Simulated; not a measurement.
# Pt4Sb4, RPBE: a self-consistent calculation at fixed positions

Program: an electronic-structure code (development build), plane waves with its own PAW datasets. The cell is a slab in vacuum. It was generated, and needn't be a real material.

## Input

Lengths are in Å, energies in eV and positions fractional. Keys for the starting density, mixing and convergence are left out.

```yaml
crystal:
  lattice:
    - [4.187739, 0.0, 0.0]
    - [0.007062, -5.820727, 0.0]
    - [0.0, 0.0, 23.07567245]
  atoms:
    - { symbol: Pt, position: [0.208196, 0.968791, 0.42301952] }
    - { symbol: Pt, position: [0.708075, 0.994306, 0.58246979] }
    - { symbol: Pt, position: [0.235734, 0.498649, 0.42017696] }
    - { symbol: Pt, position: [0.714383, 0.48089, 0.57754405] }
    - { symbol: Sb, position: [0.710292, 0.251613, 0.47570209] }
    - { symbol: Sb, position: [0.203223, 0.227456, 0.6316467] }
    - { symbol: Sb, position: [0.748178, 0.750475, 0.3683533] }
    - { symbol: Sb, position: [0.223762, 0.754455, 0.52157475] }
kpoints:
  mp_grid: { grid: [4, 3, 1], shift: [0.5, 0.0, 0.0] }
magnetization:
  spin_polarized: false
scf:
  occupations: { method: gaussian, width: 0.1897 }
  lower_state_search: "off"
hamiltonian:
  pseudopotentials: { kind: paw }
  xc: rpbe
efield:
  axis: 3
  dipole_correction: true
basis:
  ecutwfc: 420
```

## Result

- Free energy: -76121.2596 eV per cell, -9515.1574 eV per atom (its zero depends on the PAW datasets)
- Energy extrapolated to zero smearing: -76121.2271 eV per cell
- Valence electrons: 132
- k-points at the start of the run: 6
- Spin: not polarised

Electrons near each atom are the smooth valence density's integral over a sphere (radii in Å: Pt 1.40, Sb 1.40). The spheres may overlap, only waves up to 11 Å⁻¹ are summed, and the values aren't ionic charges.

| Atom | Electrons |
|---|---|
| Pt 1 | 16.99 |
| Pt 2 | 16.91 |
| Pt 3 | 16.92 |
| Pt 4 | 16.88 |
| Sb 5 | 13.00 |
| Sb 6 | 12.98 |
| Sb 7 | 13.01 |
| Sb 8 | 13.04 |

Long-wave Fourier components of the smooth valence density, as its integral over the cell times exp(-iG·r), in electrons:

| h k l | d, Å | Re | Im |
|---|---|---|---|
| 0 0 1 | 23.076 | -112 | 0.07 |
| 0 0 2 | 11.538 | 62.8 | 0.09 |
| 0 0 3 | 7.692 | -8.27 | -0.57 |
| 0 1 0 | 5.821 | 1.83 | 1.72 |
| 0 0 4 | 5.769 | -29.1 | 1.26 |
| 0 1 1 | 5.644 | 15.4 | 0.68 |
| 0 1 -1 | 5.644 | -17.7 | -3.70 |
| 0 1 2 | 5.197 | -20.9 | -1.97 |
| 0 1 -2 | 5.197 | 20.1 | 3.88 |
| 0 1 3 | 4.641 | 10.1 | 1.40 |
| 0 1 -3 | 4.641 | -6.63 | -1.99 |
| 0 0 5 | 4.615 | 40.8 | -1.92 |
| 1 0 0 | 4.188 | 0.33 | 0.00 |
| 1 0 1 | 4.120 | -6.18 | -2.06 |

This state isn't known to be the ground state.
